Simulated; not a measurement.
# Sr4Ag4As4, a composed functional: a self-consistent calculation at fixed positions

Program: an electronic-structure code (development build), plane waves with its own PAW datasets. The cell is strained, with displaced atoms. It was generated, and needn't be a real material.

## Input

Lengths are in Å, energies in eV and positions fractional. Keys for the starting density, mixing and convergence are left out.

```yaml
crystal:
  lattice:
    - [6.778805, 3.789163, 0.050924]
    - [-2.316938, 3.888472, 0.029485]
    - [0.019624, 0.073657, 8.230846]
  atoms:
    - { symbol: Sr, position: [0.977101, 0.026616, 0.992938] }
    - { symbol: Sr, position: [0.524337, 0.469945, 0.998354] }
    - { symbol: Sr, position: [0.002774, 0.003335, 0.498211] }
    - { symbol: Sr, position: [0.483681, 0.4725, 0.507897] }
    - { symbol: Ag, position: [0.170072, 0.506932, 0.743021] }
    - { symbol: Ag, position: [0.651369, 0.988918, 0.738088] }
    - { symbol: Ag, position: [0.342585, 0.001251, 0.257266] }
    - { symbol: Ag, position: [0.873626, 0.503641, 0.251225] }
    - { symbol: As, position: [0.160101, 0.467792, 0.260912] }
    - { symbol: As, position: [0.667068, 0.023358, 0.25227] }
    - { symbol: As, position: [0.336965, 0.001791, 0.756221] }
    - { symbol: As, position: [0.845471, 0.473124, 0.738708] }
kpoints:
  mp_grid: { grid: [3, 4, 3], shift: [0.5, 0.5, 0.5] }
magnetization:
  spin_polarized: false
scf:
  occupations: { method: fermi_dirac }
  lower_state_search: "off"
hamiltonian:
  pseudopotentials: { kind: paw }
  xc: { exchange: r2scan, correlation: pbe }
basis:
  ecutwfc: 500
```

## Result

- Free energy: -64099.3357 eV per cell, -5341.6113 eV per atom (its zero depends on the PAW datasets)
- Energy extrapolated to zero smearing: -64099.3354 eV per cell
- Valence electrons: 176
- k-points at the start of the run: 18
- Spin: not polarised

Electrons near each atom are the smooth valence density's integral over a sphere (radii in Å: Sr 1.40, Ag 1.40, As 1.40). The spheres may overlap, only waves up to 11 Å⁻¹ are summed, and the values aren't ionic charges.

| Atom | Electrons |
|---|---|
| Sr 1 | 8.03 |
| Sr 2 | 8.02 |
| Sr 3 | 8.05 |
| Sr 4 | 8.04 |
| Ag 5 | 18.22 |
| Ag 6 | 18.21 |
| Ag 7 | 18.18 |
| Ag 8 | 18.33 |
| As 9 | 14.40 |
| As 10 | 14.19 |
| As 11 | 14.28 |
| As 12 | 14.23 |

Long-wave Fourier components of the smooth valence density, as the integral over the cell of the density times exp(-iG·r), in electrons:

| h k l | d, Å | Re | Im |
|---|---|---|---|
| 0 0 1 | 8.230 | -4.72 | 0.72 |
| 1 0 0 | 7.763 | 2.14 | -1.87 |
| 1 0 1 | 5.685 | -0.83 | -1.56 |
| 1 0 -1 | 5.610 | -0.29 | 7.00 |
| 0 1 0 | 4.524 | 0.43 | -8.28 |
| 0 0 2 | 4.115 | -83.0 | -0.54 |
| 0 1 1 | 3.987 | -2.52 | -0.96 |
| 1 -1 0 | 3.957 | -36.0 | 3.17 |
| 0 1 -1 | 3.943 | 4.15 | -0.56 |
| 2 0 0 | 3.881 | -16.2 | 3.43 |
| 1 1 0 | 3.862 | -34.6 | 2.29 |
| 1 0 2 | 3.656 | 2.94 | 4.16 |
| 1 0 -2 | 3.616 | -6.13 | 3.24 |
| 1 -1 -1 | 3.573 | 10.4 | -1.79 |

This state isn't known to be the ground state.
